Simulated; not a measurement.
# CdHgO2, a composed functional: a self-consistent calculation at fixed positions

Program: an electronic-structure code (development build), plane waves with its own PAW datasets. The cell is strained, with displaced atoms. It was generated, and needn't be a real material.

## Input

Lengths are in Å, energies in eV and positions fractional. Keys for the starting density, mixing and convergence are left out.

```yaml
crystal:
  lattice:
    - [3.015754, 1.778485, -0.027728]
    - [2.983967, -1.723852, 0.095244]
    - [0.063812, 0.210462, -5.955715]
  atoms:
    - { symbol: Cd, position: [0.995329, 0.990369, 0.01313] }
    - { symbol: Hg, position: [0.479715, 0.47492, 0.494597] }
    - { symbol: O, position: [0.314929, 0.37602, 0.229635] }
    - { symbol: O, position: [0.652942, 0.708297, 0.80047] }
kpoints:
  mp_grid: { grid: [6, 6, 3], shift: [0.5, 0.5, 0.5] }
magnetization:
  spin_polarized: false
scf:
  occupations: { method: fermi_dirac }
  lower_state_search: "off"
hamiltonian:
  pseudopotentials: { kind: paw }
  xc:
    exchange: { pbe: { weight: 1.0, kappa: 0.709, mu: 0.1943 } }
    correlation: lda
basis:
  ecutwfc: 420
```

## Result

- Free energy: -23293.3958 eV per cell, -5823.3490 eV per atom (its zero depends on the PAW datasets)
- Energy extrapolated to zero smearing: -23293.3956 eV per cell
- Valence electrons: 52
- k-points at the start of the run: 54
- Spin: not polarised

Electrons near each atom are the smooth valence density's integral over a sphere (radii in Å: Cd 1.40, Hg 1.40, O 0.95). The spheres may overlap, only waves up to 11 Å⁻¹ are summed, and the values aren't ionic charges.

| Atom | Electrons |
|---|---|
| Cd 1 | 18.62 |
| Hg 2 | 19.02 |
| O 3 | 5.79 |
| O 4 | 5.56 |

Long-wave Fourier components of the smooth valence density, as its integral over the cell times exp(-iG·r), in electrons:

| h k l | d, Å | Re | Im |
|---|---|---|---|
| 0 0 1 | 5.945 | 2.77 | -2.23 |
| 1 0 0 | 3.044 | -3.30 | -1.64 |
| 1 1 0 | 3.000 | 20.8 | 5.42 |
| 0 1 0 | 2.997 | -3.19 | 0.04 |
| 0 0 2 | 2.973 | 17.6 | 0.14 |
| 1 0 1 | 2.779 | 16.1 | 1.13 |
| 0 1 -1 | 2.744 | 30.0 | 2.16 |
| 1 1 -1 | 2.680 | -6.43 | -0.10 |
| 1 1 1 | 2.676 | 7.55 | -5.00 |
| 1 0 -1 | 2.645 | 29.3 | 3.58 |
| 0 1 1 | 2.613 | 15.7 | 4.54 |
| 1 0 2 | 2.194 | 1.81 | -3.13 |
| 0 1 -2 | 2.178 | 6.75 | 1.15 |
| 1 1 -2 | 2.113 | 18.5 | 4.30 |

This state isn't known to be the ground state.
